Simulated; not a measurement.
# GdSb, PBE: a self-consistent calculation at fixed positions

Program: an electronic-structure code (development build), plane waves with its own PAW datasets. The cell matches entry 9008639 of the Crystallography Open Database, at 1.003 times its volume per atom.

## Input

Lengths are in Å, energies in eV and positions fractional. Keys for the starting density, mixing and convergence are left out.

```yaml
crystal:
  lattice:
    - [0.0, 3.111793, 3.111793]
    - [3.111793, 0.0, 3.111793]
    - [3.111793, 3.111793, 0.0]
  atoms:
    - { symbol: Gd, position: [0.0, 0.0, 0.0] }
    - { symbol: Sb, position: [0.5, 0.5, 0.5] }
kpoints:
  mp_grid: { grid: [5, 5, 5], shift: [0.0, 0.0, 0.0] }
magnetization:
  spin_polarized: false
scf:
  occupations: { method: fermi_dirac }
  lower_state_search: "off"
hamiltonian:
  pseudopotentials: { kind: paw }
  xc: pbe
basis:
  ecutwfc: 420
```

## Result

- Free energy: -15811.8376 eV per cell, -7905.9188 eV per atom (its zero depends on the PAW datasets)
- Energy extrapolated to zero smearing: -15811.4066 eV per cell
- Valence electrons: 33
- k-points at the start of the run: 10
- Spin: not polarised

Electrons near each atom are the smooth valence density's integral over a sphere (radii in Å: Gd 1.40, Sb 1.40). The spheres may overlap, only waves up to 11 Å⁻¹ are summed, and the values aren't ionic charges.

| Atom | Electrons |
|---|---|
| Gd 1 | 15.82 |
| Sb 2 | 13.27 |

Long-wave Fourier components of the smooth valence density, as its integral over the cell times exp(-iG·r), in electrons:

| h k l | d, Å | Re | Im |
|---|---|---|---|
| 0 1 0 | 3.593 | 1.79 | 0.00 |
| 1 0 0 | 3.593 | 1.79 | 0.00 |
| 0 0 1 | 3.593 | 1.79 | 0.00 |
| 1 1 1 | 3.593 | 1.79 | 0.00 |
| 0 1 1 | 3.112 | 20.0 | 0.00 |
| 1 0 1 | 3.112 | 20.0 | 0.00 |
| 1 1 0 | 3.112 | 20.0 | 0.00 |
| 0 1 -1 | 2.200 | 14.1 | 0.00 |
| 1 0 -1 | 2.200 | 14.1 | 0.00 |
| 1 1 2 | 2.200 | 14.1 | 0.00 |
| 1 2 1 | 2.200 | 14.1 | 0.00 |
| 1 -1 0 | 2.200 | 14.1 | 0.00 |
| 2 1 1 | 2.200 | 14.1 | 0.00 |
| 0 1 2 | 1.877 | 0.65 | 0.00 |

This state isn't known to be the ground state.
